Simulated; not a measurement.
# In2Te4Ag2, a composed functional: a self-consistent calculation at fixed positions

Program: an electronic-structure code (development build), plane waves with its own PAW datasets. The cell is a crystal's, with a point defect. It was generated, and needn't be a real material.

## Input

Lengths are in Å, energies in eV and positions fractional. Keys for the starting density, mixing and convergence are left out.

```yaml
crystal:
  lattice:
    - [0.055585, 6.394822, 0.061679]
    - [6.454903, 0.055585, -0.071362]
    - [3.324944, 3.164961, -6.339501]
  atoms:
    - { symbol: In, position: [0.493959, 0.482391, 0.006292] }
    - { symbol: In, position: [0.25279, 0.747921, 0.491204] }
    - { symbol: Te, position: [0.436958, 0.39478, 0.711148] }
    - { symbol: Te, position: [0.580513, 0.131621, 0.260268] }
    - { symbol: Te, position: [0.90072, 0.836079, 0.745886] }
    - { symbol: Ag, position: [0.141698, 0.642131, 0.215059] }
    - { symbol: Te, position: [0.001605, 0.004513, 0.02446] }
    - { symbol: Ag, position: [0.741533, 0.236128, 0.525878] }
kpoints:
  mp_grid: { grid: [3, 3, 3], shift: [0.0, 0.5, 0.0] }
magnetization:
  spin_polarized: false
scf:
  occupations: { method: fermi_dirac }
  lower_state_search: "off"
hamiltonian:
  pseudopotentials: { kind: paw }
  xc: { exchange: r2scan, correlation: pbe }
basis:
  ecutwfc: 500
```

## Result

- Free energy: -54405.4734 eV per cell, -6800.6842 eV per atom (its zero depends on the PAW datasets)
- Energy extrapolated to zero smearing: -54405.4217 eV per cell
- Valence electrons: 128
- k-points at the start of the run: 14
- Spin: not polarised

Electrons near each atom are the smooth valence density's integral over a sphere (radii in Å: In 1.40, Te 1.40, Ag 1.40). The spheres may overlap, only waves up to 11 Å⁻¹ are summed, and the values aren't ionic charges.

| Atom | Electrons |
|---|---|
| In 1 | 11.58 |
| In 2 | 11.55 |
| Te 3 | 14.27 |
| Te 4 | 14.27 |
| Te 5 | 14.17 |
| Ag 6 | 18.11 |
| Te 7 | 14.07 |
| Ag 8 | 18.10 |

Long-wave Fourier components of the smooth valence density, as its integral over the cell times exp(-iG·r), in electrons:

| h k l | d, Å | Re | Im |
|---|---|---|---|
| 0 0 1 | 6.333 | -4.07 | -3.66 |
| 0 1 1 | 5.802 | 3.37 | 5.66 |
| 1 0 0 | 5.753 | -1.15 | 1.49 |
| 0 1 0 | 5.699 | -1.17 | -0.96 |
| 1 0 1 | 5.663 | -3.10 | -9.93 |
| 1 1 1 | 4.582 | 0.10 | 2.71 |
| 1 -1 0 | 4.502 | -7.47 | -11.6 |
| 1 -1 -1 | 3.721 | 33.8 | -41.1 |
| 1 1 2 | 3.716 | 47.7 | -51.8 |
| 1 1 0 | 3.709 | 47.7 | 48.3 |
| 1 -1 1 | 3.620 | 40.2 | 40.3 |
| 0 1 2 | 3.570 | 2.93 | -5.99 |
| 1 0 -1 | 3.555 | 18.2 | -6.15 |
| 0 1 -1 | 3.497 | -2.39 | 10.5 |

This state isn't known to be the ground state.
